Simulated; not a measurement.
# EuPdPb3, PBE: a self-consistent calculation at fixed positions

Program: an electronic-structure code (development build), plane waves with its own PAW datasets. The cell is a known structure type with other elements put in, then strained and with its atoms displaced. It was generated, and needn't be a real material.

## Input

Lengths are in Å, energies in eV and positions fractional. Keys for the starting density, mixing and convergence are left out.

```yaml
crystal:
  lattice:
    - [-0.010863, 5.098783, -0.005455]
    - [5.114569, -0.010863, 0.01214]
    - [2.537622, 2.550354, -5.987337]
  atoms:
    - { symbol: Eu, position: [0.031553, 0.021827, 0.978737] }
    - { symbol: Pd, position: [0.657811, 0.656864, 0.693551] }
    - { symbol: Pb, position: [0.764341, 0.229848, 0.501728] }
    - { symbol: Pb, position: [0.216859, 0.752615, 0.515114] }
    - { symbol: Pb, position: [0.406132, 0.429826, 0.179033] }
kpoints:
  mp_grid: { grid: [4, 4, 3], shift: [0.0, 0.5, 0.0] }
magnetization:
  spin_polarized: true
scf:
  occupations: { method: methfessel_paxton, width: 0.0936 }
hamiltonian:
  pseudopotentials: { kind: paw }
  xc: pbe
basis:
  ecutwfc: 420
```

## Result

- Free energy: -51459.9446 eV per cell, -10291.9889 eV per atom (its zero depends on the PAW datasets)
- Energy extrapolated to zero smearing: -51459.9441 eV per cell
- Valence electrons: 77
- k-points at the start of the run: 24
- Spin: collinear
- Total spin moment of the cell: about 7.0 μB

Electrons near each atom are the smooth valence density's integral over a sphere (radii in Å: Eu 1.40, Pd 1.40, Pb 1.40). The spheres may overlap, only waves up to 11 Å⁻¹ are summed, and the values aren't ionic charges. The spin moments are the program's own, from other spheres that don't overlap.

| Atom | Electrons | Spin moment, μB |
|---|---|---|
| Eu 1 | 14.71 | 6.96 |
| Pd 2 | 17.28 | -0.01 |
| Pb 3 | 12.06 | -0.01 |
| Pb 4 | 12.07 | 0.00 |
| Pb 5 | 12.03 | -0.01 |

Long-wave Fourier components of the smooth valence density, as its integral over the cell times exp(-iG·r), in electrons:

| h k l | d, Å | Re | Im |
|---|---|---|---|
| 0 0 1 | 5.991 | -9.78 | 7.63 |
| 0 1 0 | 4.712 | -3.53 | 6.31 |
| 0 1 1 | 4.696 | -6.49 | -5.49 |
| 1 0 1 | 4.695 | -7.37 | -7.53 |
| 1 0 0 | 4.688 | -1.23 | 4.31 |
| 1 -1 0 | 3.619 | 15.8 | 0.48 |
| 1 1 1 | 3.603 | 15.2 | -4.84 |
| 0 1 -1 | 3.155 | 21.1 | -7.88 |
| 1 0 2 | 3.147 | 23.4 | 5.10 |
| 1 0 -1 | 3.141 | 19.5 | -8.72 |
| 0 1 2 | 3.140 | 25.9 | 5.51 |
| 1 -1 1 | 3.104 | 25.4 | 4.84 |
| 1 -1 -1 | 3.091 | 22.6 | -4.90 |
| 1 1 0 | 3.090 | 23.9 | -5.92 |

This state isn't known to be the ground state.
